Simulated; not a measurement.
# LaO6Ba2Ru, a composed functional: a self-consistent calculation at fixed positions

Program: an electronic-structure code (development build), plane waves with its own PAW datasets. The cell is strained, with displaced atoms. It was generated, and needn't be a real material.

## Input

Lengths are in Å, energies in eV and positions fractional. Keys for the starting density, mixing and convergence are left out.

```yaml
crystal:
  lattice:
    - [2.8963, 2.872791, 4.069729]
    - [2.888097, -2.977757, 4.166399]
    - [5.877122, 0.011238, -0.031672]
  atoms:
    - { symbol: La, position: [0.510039, 0.486962, 0.005441] }
    - { symbol: O, position: [0.212982, 0.733775, 0.288599] }
    - { symbol: O, position: [0.797577, 0.268771, 0.685818] }
    - { symbol: O, position: [0.811783, 0.245578, 0.237821] }
    - { symbol: O, position: [0.224771, 0.743344, 0.766686] }
    - { symbol: Ba, position: [0.752698, 0.744198, 0.237104] }
    - { symbol: Ba, position: [0.249138, 0.259315, 0.745424] }
    - { symbol: Ru, position: [0.990144, 0.981209, 0.498706] }
    - { symbol: O, position: [0.265482, 0.18785, 0.260718] }
    - { symbol: O, position: [0.729477, 0.819424, 0.702718] }
kpoints:
  mp_grid: { grid: [2, 2, 2], shift: [0, 0, 0] }
magnetization:
  spin_polarized: false
scf:
  occupations: { method: fermi_dirac }
hamiltonian:
  pseudopotentials: { kind: paw }
  xc:
    exchange: pbe
    correlation: pbe
    exx: [{ coeff: 0.395, omega: 0.777 }, { coeff: 0.113 }]
basis:
  ecutwfc: 420
```

## Result

The hybrid ran on the mesh above. Its free energy and density were then corrected to a 4×4×4 mesh, by adding the change that a PBE run showed between the two meshes.

- Free energy: -27458.2909 eV per cell, -2745.8291 eV per atom (its zero depends on the PAW datasets)
- Valence electrons: 83
- k-points at the start of the run: 8
- Spin: not polarised

Electrons near each atom are the smooth valence density's integral over a sphere (radii in Å: La 1.40, O 0.95, Ba 1.40, Ru 1.40). The spheres may overlap, only waves up to 11 Å⁻¹ are summed, and the values aren't ionic charges.

| Atom | Electrons |
|---|---|
| La 1 | 8.68 |
| O 2 | 5.80 |
| O 3 | 5.74 |
| O 4 | 5.81 |
| O 5 | 5.73 |
| Ba 6 | 7.39 |
| Ba 7 | 7.39 |
| Ru 8 | 16.27 |
| O 9 | 5.75 |
| O 10 | 5.84 |

Long-wave Fourier components of the smooth valence density, as the integral over the cell of the density times exp(-iG·r), in electrons:

| h k l | d, Å | Re | Im |
|---|---|---|---|
| 0 1 0 | 4.844 | 7.90 | 0.73 |
| 0 0 1 | 4.827 | -9.59 | -0.88 |
| 1 1 1 | 4.752 | -8.77 | -2.22 |
| 1 0 0 | 4.707 | 10.2 | 0.64 |
| 1 0 1 | 4.151 | -17.3 | -2.80 |
| 0 1 1 | 4.139 | -17.4 | -1.72 |
| 1 1 0 | 4.132 | 17.0 | 1.24 |
| 0 1 -1 | 2.979 | -11.8 | -0.91 |
| 1 2 1 | 2.939 | -11.5 | -1.75 |
| 1 1 2 | 2.938 | 10.7 | 4.10 |
| 1 -1 0 | 2.924 | 9.77 | 0.73 |
| 1 0 -1 | 2.910 | -11.5 | -0.91 |
| 2 1 1 | 2.881 | -10.7 | -2.77 |
| 1 0 2 | 2.526 | 10.9 | 2.39 |

This state isn't known to be the ground state.
